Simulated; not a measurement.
# Mn4EuH2, PBEsol +U: a self-consistent calculation at fixed positions

Program: an electronic-structure code (development build), plane waves with its own PAW datasets. The cell is a known structure type with other elements put in, at an estimated volume. It was generated, and needn't be a real material.

## Input

Lengths are in Å, energies in eV and positions fractional. Keys for the starting density, mixing and convergence are left out.

```yaml
crystal:
  lattice:
    - [3.80212477, 0.0, 0.0]
    - [-1.90106189, 3.29274166, 0.0]
    - [-1.90106189, 1.09758022, 7.0152513]
  atoms:
    - { symbol: Mn, position: [0.4378, 0.5622, 0.3134], spin: 4.5 }
    - { symbol: Mn, position: [0.5622, 0.4378, 0.6866], spin: 4.5 }
    - { symbol: Mn, position: [0.1435, 0.8565, 0.4305], spin: 4.5 }
    - { symbol: Mn, position: [0.8565, 0.1435, 0.5695], spin: 4.5 }
    - { symbol: Eu, position: [0.0, 0.0, 0.0], spin: 7.0 }
    - { symbol: H, position: [0.2493, 0.7507, 0.7479] }
    - { symbol: H, position: [0.7507, 0.2493, 0.2521] }
kpoints:
  mp_grid: { grid: [6, 6, 3], shift: [0.0, 0.0, 0.0] }
magnetization:
  spin_polarized: true
scf:
  occupations: { method: fermi_dirac }
hamiltonian:
  pseudopotentials: { kind: paw }
  xc: pbesol
  hubbard:
    projectors: all-electron-ortho-atomic
    sites:
      - { species: Eu, l: f, u_eff: 2.53 }
      - { species: Mn, l: d, u_eff: 6.7 }
total_charge: -1
basis:
  ecutwfc: 420
```

## Result

- Free energy: -24137.9537 eV per cell, -3448.2791 eV per atom (its zero depends on the PAW datasets)
- Energy extrapolated to zero smearing: -24137.9073 eV per cell
- Valence electrons: 80
- k-points at the start of the run: 56 (the crystal's symmetry wasn't imposed)
- Spin: collinear
- Total spin moment of the cell: about 6.9 μB

Electrons near each atom are the smooth valence density's integral over a sphere (radii in Å: Mn 1.40, Eu 1.40, H 0.66). The spheres may overlap, only waves up to 11 Å⁻¹ are summed, and the values aren't ionic charges. The spin moments are the program's own, from other spheres that don't overlap.

| Atom | Electrons | Spin moment, μB |
|---|---|---|
| Mn 1 | 14.70 | -3.90 |
| Mn 2 | 14.85 | 3.31 |
| Mn 3 | 15.17 | 3.21 |
| Mn 4 | 15.16 | -3.19 |
| Eu 5 | 15.13 | 6.85 |
| H 6 | 0.58 | -0.03 |
| H 7 | 0.59 | 0.02 |

Long-wave Fourier components of the smooth valence density, as its integral over the cell times exp(-iG·r), in electrons:

| h k l | d, Å | Re | Im |
|---|---|---|---|
| 0 0 1 | 7.015 | -20.9 | 0.04 |
| 0 0 2 | 3.508 | 8.50 | -0.11 |
| 0 1 0 | 3.253 | 3.90 | -0.02 |
| 1 0 0 | 3.253 | 3.86 | 0.03 |
| 1 -1 -1 | 3.253 | 3.90 | -0.05 |
| 0 1 1 | 3.143 | 19.1 | -0.06 |
| 1 0 -1 | 3.143 | 19.0 | 0.07 |
| 1 -1 0 | 3.143 | 19.0 | -0.05 |
| 0 1 -1 | 2.791 | -7.37 | 0.07 |
| 1 0 1 | 2.791 | -7.34 | -0.17 |
| 1 -1 -2 | 2.791 | -7.35 | 0.18 |
| 0 1 2 | 2.594 | 11.6 | 0.14 |
| 1 0 -2 | 2.594 | 11.6 | -0.08 |
| 1 -1 1 | 2.594 | 11.6 | 0.12 |

A later search on this cell and these settings reached a lower state, so the state above isn't the ground state.
